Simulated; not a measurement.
# Ba2MnReO6, LDA: a self-consistent calculation at fixed positions

Program: an electronic-structure code (development build), plane waves with its own PAW datasets. The cell is a known structure type with other elements put in, then strained and with its atoms displaced. It was generated, and needn't be a real material.

## Input

Lengths are in Å, energies in eV and positions fractional. Keys for the starting density, mixing and convergence are left out.

```yaml
crystal:
  lattice:
    - [-0.116406, 3.970922, 3.773758]
    - [4.04762, -0.078747, 3.736099]
    - [4.058946, 3.944589, -0.090073]
  atoms:
    - { symbol: Ba, position: [0.239961, 0.27578, 0.265224] }
    - { symbol: Ba, position: [0.766506, 0.768981, 0.721005] }
    - { symbol: Mn, position: [0.509785, 0.506827, 0.502393] }
    - { symbol: Re, position: [0.994169, 0.97859, 0.023773] }
    - { symbol: O, position: [0.751841, 0.230177, 0.271435] }
    - { symbol: O, position: [0.250569, 0.76229, 0.219692] }
    - { symbol: O, position: [0.259021, 0.743018, 0.751503] }
    - { symbol: O, position: [0.727696, 0.262779, 0.743686] }
    - { symbol: O, position: [0.268088, 0.215531, 0.758701] }
    - { symbol: O, position: [0.747508, 0.739784, 0.250686] }
kpoints:
  mp_grid: { grid: [4, 4, 4], shift: [0.5, 0.0, 0.0] }
magnetization:
  spin_polarized: false
scf:
  occupations: { method: fermi_dirac }
  lower_state_search: "off"
hamiltonian:
  pseudopotentials: { kind: paw }
  xc: lda
basis:
  ecutwfc: 420
```

## Result

- Free energy: -29345.8424 eV per cell, -2934.5842 eV per atom (its zero depends on the PAW datasets)
- Energy extrapolated to zero smearing: -29345.7572 eV per cell
- Valence electrons: 86
- k-points at the start of the run: 32
- Spin: not polarised

Electrons near each atom are the smooth valence density's integral over a sphere (radii in Å: Ba 1.40, Mn 1.40, Re 1.40, O 0.95). The spheres may overlap, only waves up to 11 Å⁻¹ are summed, and the values aren't ionic charges.

| Atom | Electrons |
|---|---|
| Ba 1 | 7.46 |
| Ba 2 | 7.47 |
| Mn 3 | 15.56 |
| Re 4 | 14.54 |
| O 5 | 5.66 |
| O 6 | 5.77 |
| O 7 | 5.65 |
| O 8 | 5.67 |
| O 9 | 5.69 |
| O 10 | 5.81 |

Long-wave Fourier components of the smooth valence density, as its integral over the cell times exp(-iG·r), in electrons:

| h k l | d, Å | Re | Im |
|---|---|---|---|
| 1 0 0 | 4.642 | -2.01 | 1.12 |
| 0 0 1 | 4.608 | -2.78 | -1.28 |
| 0 1 0 | 4.585 | -0.50 | 2.12 |
| 1 1 1 | 4.468 | -0.51 | 1.59 |
| 0 1 1 | 4.109 | 21.8 | 1.58 |
| 1 0 1 | 3.996 | 21.7 | -6.08 |
| 1 1 0 | 3.798 | 21.6 | 1.55 |
| 1 -1 0 | 2.903 | 15.4 | -2.07 |
| 1 0 -1 | 2.836 | 14.7 | 0.01 |
| 1 1 2 | 2.828 | 14.9 | -3.56 |
| 0 1 -1 | 2.772 | 14.4 | 2.26 |
| 1 2 1 | 2.745 | 14.1 | -3.90 |
| 2 1 1 | 2.734 | 14.2 | -4.14 |
| 1 -1 -1 | 2.491 | -5.40 | 0.37 |

This state isn't known to be the ground state.
